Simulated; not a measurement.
# NdK2, PBE: a self-consistent calculation at fixed positions

Program: an electronic-structure code (development build), plane waves with its own PAW datasets. The cell is a known structure type with other elements put in, at an estimated volume. It was generated, and needn't be a real material.

## Input

Lengths are in Å, energies in eV and positions fractional. Keys for the starting density, mixing and convergence are left out.

```yaml
crystal:
  lattice:
    - [5.57621, 0.0, 0.0]
    - [-2.788105, 4.829144, 0.0]
    - [0.0, 0.0, 8.220514]
  atoms:
    - { symbol: Nd, position: [0.0, 0.0, 0.0] }
    - { symbol: K, position: [0.3333, 0.6667, 0.5] }
    - { symbol: K, position: [0.6666, 0.3333, 0.5] }
kpoints:
  mp_grid: { grid: [4, 4, 3], shift: [0.0, 0.0, 0.5] }
magnetization:
  spin_polarized: false
scf:
  occupations: { method: fermi_dirac, width: 0.1248 }
  lower_state_search: "off"
hamiltonian:
  pseudopotentials: { kind: paw }
  xc: pbe
basis:
  ecutwfc: 420
```

## Result

- Free energy: -10402.0384 eV per cell, -3467.3461 eV per atom (its zero depends on the PAW datasets)
- Energy extrapolated to zero smearing: -10401.4225 eV per cell
- Valence electrons: 32
- k-points at the start of the run: 14
- Spin: not polarised

Electrons near each atom are the smooth valence density's integral over a sphere (radii in Å: Nd 1.40, K 1.40). The spheres may overlap, only waves up to 11 Å⁻¹ are summed, and the values aren't ionic charges.

| Atom | Electrons |
|---|---|
| Nd 1 | 11.40 |
| K 2 | 7.83 |
| K 3 | 7.83 |

Long-wave Fourier components of the smooth valence density, as its integral over the cell times exp(-iG·r), in electrons:

| h k l | d, Å | Re | Im |
|---|---|---|---|
| 0 0 1 | 8.220 | -3.79 | 0.00 |
| 0 1 0 | 4.829 | 3.11 | 0.00 |
| 1 0 0 | 4.829 | 3.11 | 0.00 |
| 1 -1 0 | 4.829 | 3.11 | 0.00 |
| 0 1 1 | 4.164 | 15.1 | 0.00 |
| 0 1 -1 | 4.164 | 15.1 | 0.00 |
| 1 0 1 | 4.164 | 15.1 | 0.00 |
| 1 0 -1 | 4.164 | 15.1 | 0.00 |
| 1 -1 1 | 4.164 | 15.1 | 0.00 |
| 1 -1 -1 | 4.164 | 15.1 | 0.00 |
| 0 0 2 | 4.110 | 21.2 | 0.00 |
| 0 1 2 | 3.130 | 1.79 | 0.00 |
| 0 1 -2 | 3.130 | 1.79 | 0.00 |
| 1 0 2 | 3.130 | 1.79 | 0.00 |

This state isn't known to be the ground state.
